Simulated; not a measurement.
# Ag3Ca3P3, r2SCAN: a self-consistent calculation at fixed positions

Program: an electronic-structure code (development build), plane waves with its own PAW datasets. The cell is a known structure type with other elements put in, then strained and with its atoms displaced. It was generated, and needn't be a real material.

## Input

Lengths are in Å, energies in eV and positions fractional. Keys for the starting density, mixing and convergence are left out.

```yaml
crystal:
  lattice:
    - [6.995886, -0.025281, -0.045758]
    - [-3.519837, 5.902462, -0.034281]
    - [-0.027122, -0.039121, 4.11408]
  atoms:
    - { symbol: Ag, position: [0.234529, 0.017123, 0.026879] }
    - { symbol: Ag, position: [0.752661, 0.749793, 0.990017] }
    - { symbol: Ag, position: [0.004364, 0.23038, 0.997981] }
    - { symbol: Ca, position: [0.602913, 0.004533, 0.564267] }
    - { symbol: Ca, position: [0.41389, 0.402201, 0.476463] }
    - { symbol: Ca, position: [0.981482, 0.580725, 0.447114] }
    - { symbol: P, position: [0.309492, 0.659568, 0.026325] }
    - { symbol: P, position: [0.679089, 0.332173, 0.935707] }
    - { symbol: P, position: [0.00353, 0.006534, 0.502131] }
kpoints:
  mp_grid: { grid: [3, 3, 5], shift: [0.5, 0.0, 0.5] }
magnetization:
  spin_polarized: false
scf:
  occupations: { method: fermi_dirac }
  lower_state_search: "off"
hamiltonian:
  pseudopotentials: { kind: paw }
  xc: r2scan
basis:
  ecutwfc: 500
```

## Result

- Free energy: -30560.9323 eV per cell, -3395.6591 eV per atom (its zero depends on the PAW datasets)
- Energy extrapolated to zero smearing: -30560.9321 eV per cell
- Valence electrons: 102
- k-points at the start of the run: 23
- Spin: not polarised

Electrons near each atom are the smooth valence density's integral over a sphere (radii in Å: Ag 1.40, Ca 1.40, P 1.39). The spheres may overlap, only waves up to 11 Å⁻¹ are summed, and the values aren't ionic charges.

| Atom | Electrons |
|---|---|
| Ag 1 | 18.23 |
| Ag 2 | 18.19 |
| Ag 3 | 18.30 |
| Ca 4 | 8.61 |
| Ca 5 | 8.56 |
| Ca 6 | 8.59 |
| P 7 | 4.55 |
| P 8 | 4.68 |
| P 9 | 4.75 |

Long-wave Fourier components of the smooth valence density, as the integral over the cell of the density times exp(-iG·r), in electrons:

| h k l | d, Å | Re | Im |
|---|---|---|---|
| 1 -1 0 | 6.034 | 17.1 | -0.75 |
| 1 0 0 | 5.995 | 14.2 | 1.08 |
| 0 1 0 | 5.889 | 13.0 | -2.92 |
| 0 0 1 | 4.113 | 27.8 | -1.23 |
| 2 -1 0 | 3.498 | -11.5 | 10.5 |
| 1 -2 0 | 3.435 | -9.45 | -10.0 |
| 1 0 -1 | 3.426 | 21.3 | 2.23 |
| 1 1 0 | 3.413 | -13.6 | -15.1 |
| 0 1 -1 | 3.403 | 14.1 | -2.84 |
| 1 -1 -1 | 3.401 | 20.8 | 1.82 |
| 1 -1 1 | 3.396 | 12.9 | -0.44 |
| 1 0 1 | 3.359 | 8.98 | -4.65 |
| 0 1 1 | 3.342 | 15.5 | 2.07 |
| 2 -2 0 | 3.017 | -1.32 | -2.49 |

This state isn't known to be the ground state.
